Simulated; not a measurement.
# Bi8K8S15, LDA: a self-consistent calculation at fixed positions

Program: an electronic-structure code (development build), plane waves with its own PAW datasets. The cell is a crystal's, with a point defect. It was generated, and needn't be a real material.

## Input

Lengths are in Å, energies in eV and positions fractional. Keys for the starting density, mixing and convergence are left out.

```yaml
crystal:
  lattice:
    - [4.258432, 7.246327, -0.024525]
    - [-4.168056, 4.753453, 7.334491]
    - [8.451174, -2.402769, 7.415869]
  atoms:
    - { symbol: Bi, position: [0.030528, 0.02048, 0.986646] }
    - { symbol: Bi, position: [0.493063, 0.473092, 0.483726] }
    - { symbol: Bi, position: [0.752472, 0.759034, 0.268398] }
    - { symbol: Bi, position: [0.25481, 0.251693, 0.777822] }
    - { symbol: Bi, position: [0.505438, 0.00093, 0.994539] }
    - { symbol: Bi, position: [0.02195, 0.497068, 0.51859] }
    - { symbol: Bi, position: [0.257142, 0.748586, 0.260634] }
    - { symbol: Bi, position: [0.728799, 0.237072, 0.768688] }
    - { symbol: K, position: [0.111932, 0.395154, 0.096346] }
    - { symbol: K, position: [0.618953, 0.897282, 0.619499] }
    - { symbol: K, position: [0.883046, 0.107735, 0.381731] }
    - { symbol: K, position: [0.391537, 0.641951, 0.863324] }
    - { symbol: K, position: [0.614639, 0.380601, 0.145276] }
    - { symbol: K, position: [0.109929, 0.879873, 0.635071] }
    - { symbol: K, position: [0.354441, 0.144685, 0.398707] }
    - { symbol: K, position: [0.874402, 0.623207, 0.876954] }
    - { symbol: S, position: [0.936479, 0.794104, 0.426108] }
    - { symbol: S, position: [0.455939, 0.300218, 0.945368] }
    - { symbol: S, position: [0.206692, 0.009992, 0.189789] }
    - { symbol: S, position: [0.679748, 0.536739, 0.676086] }
    - { symbol: S, position: [0.433296, 0.785141, 0.427165] }
    - { symbol: S, position: [0.933542, 0.293022, 0.933308] }
    - { symbol: S, position: [0.697428, 0.060463, 0.169715] }
    - { symbol: S, position: [0.170857, 0.524419, 0.694138] }
    - { symbol: S, position: [0.295171, 0.971363, 0.781383] }
    - { symbol: S, position: [0.054533, 0.682666, 0.078466] }
    - { symbol: S, position: [0.538679, 0.210547, 0.573458] }
    - { symbol: S, position: [0.311149, 0.444538, 0.325962] }
    - { symbol: S, position: [0.798586, 0.948312, 0.853903] }
    - { symbol: S, position: [0.544143, 0.740338, 0.071433] }
    - { symbol: S, position: [0.063471, 0.242887, 0.572117] }
kpoints:
  mp_grid: { grid: [3, 2, 2], shift: [0.5, 0.5, 0.5] }
magnetization:
  spin_polarized: false
scf:
  occupations: { method: gaussian, width: 0.1652 }
  lower_state_search: "off"
hamiltonian:
  pseudopotentials: { kind: paw }
  xc: lda
total_charge: 1
basis:
  ecutwfc: 420
```

## Result

- Free energy: -121726.1081 eV per cell, -3926.6486 eV per atom (its zero depends on the PAW datasets)
- Energy extrapolated to zero smearing: -121726.0693 eV per cell
- Valence electrons: 281
- k-points at the start of the run: 6
- Spin: not polarised

Electrons near each atom are the smooth valence density's integral over a sphere (radii in Å: Bi 1.40, K 1.40, S 1.32). The spheres may overlap, only waves up to 11 Å⁻¹ are summed, and the values aren't ionic charges.

| Atom | Electrons |
|---|---|
| Bi 1 | 12.57 |
| Bi 2 | 12.65 |
| Bi 3 | 12.57 |
| Bi 4 | 12.63 |
| Bi 5 | 12.66 |
| Bi 6 | 12.72 |
| Bi 7 | 12.65 |
| Bi 8 | 12.56 |
| K 9 | 7.89 |
| K 10 | 7.85 |
| K 11 | 7.83 |
| K 12 | 7.84 |
| K 13 | 7.85 |
| K 14 | 7.85 |
| K 15 | 7.89 |
| K 16 | 7.86 |
| S 17 | 5.22 |
| S 18 | 5.20 |
| S 19 | 5.21 |
| S 20 | 5.11 |
| S 21 | 5.18 |
| S 22 | 5.22 |
| S 23 | 5.08 |
| S 24 | 5.22 |
| S 25 | 5.23 |
| S 26 | 5.14 |
| S 27 | 5.21 |
| S 28 | 5.24 |
| S 29 | 5.22 |
| S 30 | 5.22 |
| S 31 | 5.27 |

Long-wave Fourier components of the smooth valence density, as its integral over the cell times exp(-iG·r), in electrons:

| h k l | d, Å | Re | Im |
|---|---|---|---|
| 0 0 1 | 11.281 | 3.13 | 8.09 |
| 0 1 0 | 9.477 | 6.01 | -3.33 |
| 1 0 0 | 8.095 | -4.70 | -10.1 |
| 0 1 1 | 7.374 | 57.2 | -5.36 |
| 1 0 1 | 7.223 | -0.93 | 8.45 |
| 0 1 -1 | 7.144 | -6.64 | -0.83 |
| 1 1 0 | 6.845 | -3.10 | 10.7 |
| 1 1 1 | 6.369 | 4.08 | -14.5 |
| 1 0 -1 | 6.078 | 4.37 | 0.83 |
| 0 0 2 | 5.641 | 6.25 | 8.84 |
| 1 -1 0 | 5.639 | 2.18 | 3.41 |
| 1 1 -1 | 5.443 | -5.01 | -1.66 |
| 1 -1 1 | 5.274 | -2.08 | -4.29 |
| 1 0 2 | 5.078 | 5.93 | -3.03 |

This state isn't known to be the ground state.
